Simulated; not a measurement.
# Zn2Ni4O8, a composed functional +U: a self-consistent calculation at fixed positions

Program: an electronic-structure code (development build), plane waves with its own PAW datasets. The cell is a known structure type with other elements put in, at an estimated volume. It was generated, and needn't be a real material.

## Input

Lengths are in Å, energies in eV and positions fractional. Keys for the starting density, mixing and convergence are left out.

```yaml
crystal:
  lattice:
    - [0.0, 4.09726998, 4.09726998]
    - [4.09726998, 0.0, 4.09726998]
    - [4.09726998, 4.09726998, 0.0]
  atoms:
    - { symbol: Zn, position: [0.125, 0.125, 0.125] }
    - { symbol: Zn, position: [0.875, 0.875, 0.875] }
    - { symbol: Ni, position: [0.5, 0.5, 0.5] }
    - { symbol: Ni, position: [0.0, 0.5, 0.5] }
    - { symbol: Ni, position: [0.5, 0.5, 0.0] }
    - { symbol: Ni, position: [0.5, 0.0, 0.5] }
    - { symbol: O, position: [0.2616, 0.2616, 0.2616] }
    - { symbol: O, position: [0.2848, 0.7384, 0.7384] }
    - { symbol: O, position: [0.2616, 0.2616, 0.7152] }
    - { symbol: O, position: [0.7384, 0.2848, 0.7384] }
    - { symbol: O, position: [0.7152, 0.2616, 0.2616] }
    - { symbol: O, position: [0.7384, 0.7384, 0.7384] }
    - { symbol: O, position: [0.2616, 0.7152, 0.2616] }
    - { symbol: O, position: [0.7384, 0.7384, 0.2848] }
kpoints:
  mp_grid: { grid: [4, 4, 4], shift: [0.0, 0.0, 0.0] }
magnetization:
  spin_polarized: false
scf:
  occupations: { method: fermi_dirac }
  lower_state_search: "off"
hamiltonian:
  pseudopotentials: { kind: paw }
  xc:
    exchange: { pbe: { weight: 1.0, kappa: 1.227, mu: 0.101 } }
    correlation: pbe
  hubbard:
    projectors: all-electron-ortho-atomic
    sites: [{ species: Ni, l: d, u: 4.64, j: 0.84 }]
basis:
  ecutwfc: 420
```

## Result

- Free energy: -34142.7697 eV per cell, -2438.7693 eV per atom (its zero depends on the PAW datasets)
- Energy extrapolated to zero smearing: -34142.5583 eV per cell
- Valence electrons: 144
- k-points at the start of the run: 8
- Spin: not polarised

Electrons near each atom are the smooth valence density's integral over a sphere (radii in Å: Zn 1.40, Ni 1.38, O 0.95). The spheres may overlap, only waves up to 11 Å⁻¹ are summed, and the values aren't ionic charges.

| Atom | Electrons |
|---|---|
| Zn 1 | 11.99 |
| Zn 2 | 11.99 |
| Ni 3 | 18.46 |
| Ni 4 | 18.46 |
| Ni 5 | 18.46 |
| Ni 6 | 18.46 |
| O 7 | 5.62 |
| O 8 | 5.62 |
| O 9 | 5.62 |
| O 10 | 5.62 |
| O 11 | 5.62 |
| O 12 | 5.62 |
| O 13 | 5.62 |
| O 14 | 5.62 |

Eigenvalues of the Hubbard occupation matrices (for one spin):

- Ni 3 3d: 0.59 0.59 0.99 0.99 0.99
- Ni 4 3d: 0.59 0.59 0.99 0.99 0.99
- Ni 5 3d: 0.59 0.59 0.99 0.99 0.99
- Ni 6 3d: 0.59 0.59 0.99 0.99 0.99

Long-wave Fourier components of the smooth valence density, as its integral over the cell times exp(-iG·r), in electrons:

| h k l | d, Å | Re | Im |
|---|---|---|---|
| 0 0 1 | 4.731 | -21.9 | 0.00 |
| 0 1 0 | 4.731 | -21.9 | 0.00 |
| 1 0 0 | 4.731 | -21.9 | 0.00 |
| 1 1 1 | 4.731 | 21.9 | 0.00 |
| 1 2 1 | 2.897 | -17.2 | 0.00 |
| 2 1 1 | 2.897 | -17.2 | 0.00 |
| 0 1 -1 | 2.897 | 17.2 | 0.00 |
| 1 0 -1 | 2.897 | 17.2 | 0.00 |
| 1 1 2 | 2.897 | -17.2 | 0.00 |
| 1 -1 0 | 2.897 | 17.2 | 0.00 |
| 1 1 -1 | 2.471 | 33.8 | 0.00 |
| 1 2 0 | 2.471 | -33.8 | 0.00 |
| 1 2 2 | 2.471 | -33.8 | 0.00 |
| 2 1 0 | 2.471 | -33.8 | 0.00 |

This state isn't known to be the ground state.
